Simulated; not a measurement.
# Re2Fe4S6, a composed functional: a self-consistent calculation at fixed positions

Program: an electronic-structure code (development build), plane waves with its own PAW datasets. The cell is a known structure type with other elements put in, then strained and with its atoms displaced. It was generated, and needn't be a real material.

## Input

Lengths are in Å, energies in eV and positions fractional. Keys for the starting density, mixing and convergence are left out.

```yaml
crystal:
  lattice:
    - [3.927839, 5.146606, -0.04751]
    - [3.989544, -5.194915, 0.049499]
    - [-0.001197, 0.045707, -4.90057]
  atoms:
    - { symbol: Re, position: [0.709642, 0.308952, 0.747328] }
    - { symbol: Re, position: [0.293783, 0.657025, 0.233562] }
    - { symbol: Fe, position: [0.863452, 0.850775, 0.96248] }
    - { symbol: Fe, position: [0.165047, 0.134324, 0.515012] }
    - { symbol: Fe, position: [0.174345, 0.168794, 0.005933] }
    - { symbol: Fe, position: [0.852604, 0.833045, 0.509122] }
    - { symbol: S, position: [0.577374, 0.830357, 0.75081] }
    - { symbol: S, position: [0.401816, 0.154487, 0.226638] }
    - { symbol: S, position: [0.854496, 0.596727, 0.259874] }
    - { symbol: S, position: [0.175249, 0.411134, 0.725257] }
    - { symbol: S, position: [0.099839, 0.878544, 0.725856] }
    - { symbol: S, position: [0.901931, 0.120756, 0.233435] }
kpoints:
  mp_grid: { grid: [3, 3, 4], shift: [0.5, 0.5, 0.5] }
magnetization:
  spin_polarized: false
scf:
  occupations: { method: cold, width: 0.0201 }
  lower_state_search: "off"
hamiltonian:
  pseudopotentials: { kind: paw }
  xc:
    exchange: { pbe: { weight: 1.0, kappa: 0.516, mu: 0.252 } }
    correlation: { pbe: { weight: 1.0, beta: 0.0636 } }
basis:
  ecutwfc: 420
```

## Result

- Free energy: -45162.2308 eV per cell, -3763.5192 eV per atom (its zero depends on the PAW datasets)
- Energy extrapolated to zero smearing: -45162.2309 eV per cell
- Valence electrons: 130
- k-points at the start of the run: 18
- Spin: not polarised

Electrons near each atom are the smooth valence density's integral over a sphere (radii in Å: Re 1.40, Fe 1.40, S 1.32). The spheres may overlap, only waves up to 11 Å⁻¹ are summed, and the values aren't ionic charges.

| Atom | Electrons |
|---|---|
| Re 1 | 12.96 |
| Re 2 | 13.02 |
| Fe 3 | 17.15 |
| Fe 4 | 17.24 |
| Fe 5 | 17.23 |
| Fe 6 | 17.36 |
| S 7 | 5.44 |
| S 8 | 5.91 |
| S 9 | 5.60 |
| S 10 | 5.54 |
| S 11 | 6.81 |
| S 12 | 5.81 |

Long-wave Fourier components of the smooth valence density, as its integral over the cell times exp(-iG·r), in electrons:

| h k l | d, Å | Re | Im |
|---|---|---|---|
| 0 1 0 | 6.323 | 25.2 | -0.01 |
| 1 0 0 | 6.250 | 30.7 | -3.86 |
| 1 -1 0 | 5.170 | 40.3 | -4.04 |
| 0 0 1 | 4.900 | 0.20 | 4.90 |
| 1 1 0 | 3.958 | -5.03 | 3.42 |
| 0 1 -1 | 3.895 | -9.13 | -6.92 |
| 1 0 1 | 3.877 | -16.8 | 0.28 |
| 0 1 1 | 3.851 | 7.23 | 1.75 |
| 1 0 -1 | 3.836 | 14.0 | -3.96 |
| 1 -1 1 | 3.590 | 6.09 | 6.55 |
| 1 -1 -1 | 3.524 | -7.21 | 0.31 |
| 1 -2 0 | 3.174 | 40.7 | -7.35 |
| 0 2 0 | 3.161 | -26.7 | -2.76 |
| 2 -1 0 | 3.146 | 39.3 | -7.92 |

This state isn't known to be the ground state.
